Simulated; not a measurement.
# EuCl2, LDA +U with spin-orbit coupling: a self-consistent calculation at fixed positions

Program: an electronic-structure code (development build), plane waves with its own PAW datasets. The cell is a known structure type with other elements put in, at an estimated volume. It was generated, and needn't be a real material.

## Input

Lengths are in Å, energies in eV and positions fractional. Keys for the starting density, mixing and convergence are left out.

```yaml
crystal:
  lattice:
    - [0.0, 3.411969, 3.411969]
    - [3.411969, 0.0, 3.411969]
    - [3.411969, 3.411969, 0.0]
  atoms:
    - { symbol: Eu, position: [0.0, 0.0, 0.0] }
    - { symbol: Cl, position: [0.25, 0.25, 0.25] }
    - { symbol: Cl, position: [0.75, 0.75, 0.75] }
kpoints:
  mp_grid: { grid: [5, 5, 5], shift: [0.0, 0.0, 0.0] }
magnetization:
  noncollinear: true
  spin_orbit: true
scf:
  occupations: { method: fermi_dirac }
hamiltonian:
  pseudopotentials: { kind: paw_fr }
  xc: lda
  hubbard:
    projectors: all-electron-ortho-atomic
    sites: [{ species: Eu, l: f, u_eff: 3.7 }]
basis:
  ecutwfc: 420
```

## Result

- Free energy: -10663.0345 eV per cell, -3554.3448 eV per atom (its zero depends on the PAW datasets)
- Energy extrapolated to zero smearing: -10662.9570 eV per cell
- Valence electrons: 31
- k-points at the start of the run: 63 (the crystal's symmetry wasn't imposed)
- Spin: spinor wavefunctions, with every site's spin moment under 0.01 μB

Electrons near each atom are the smooth valence density's integral over a sphere (radii in Å: Eu 1.40, Cl 1.28). The spheres may overlap, only waves up to 11 Å⁻¹ are summed, and the values aren't ionic charges.

| Atom | Electrons |
|---|---|
| Eu 1 | 14.73 |
| Cl 2 | 6.23 |
| Cl 3 | 6.23 |

Eigenvalues of the Hubbard occupation matrices (spin and orbital together):

- Eu 1 4f: 0.00 0.00 0.00 0.00 0.01 0.01 0.39 0.39 1.00 1.00 1.00 1.00 1.00 1.00

Long-wave Fourier components of the smooth valence density, as the integral over the cell of the density times exp(-iG·r), in electrons:

| h k l | d, Å | Re | Im |
|---|---|---|---|
| 0 0 1 | 3.940 | 11.8 | 0.00 |
| 0 1 0 | 3.940 | 11.8 | 0.00 |
| 1 0 0 | 3.940 | 11.8 | 0.00 |
| 1 1 1 | 3.940 | 11.8 | 0.00 |
| 0 1 1 | 3.412 | 2.48 | 0.00 |
| 1 0 1 | 3.412 | 2.48 | 0.00 |
| 1 1 0 | 3.412 | 2.48 | 0.00 |
| 0 1 -1 | 2.413 | 12.6 | 0.00 |
| 1 0 -1 | 2.413 | 12.6 | 0.00 |
| 1 1 2 | 2.413 | 12.6 | 0.00 |
| 1 2 1 | 2.413 | 12.6 | 0.00 |
| 1 -1 0 | 2.413 | 12.6 | 0.00 |
| 2 1 1 | 2.413 | 12.6 | 0.00 |
| 0 1 2 | 2.058 | 6.28 | 0.00 |

A later search on this cell and these settings reached a lower state, so the state above isn't the ground state.
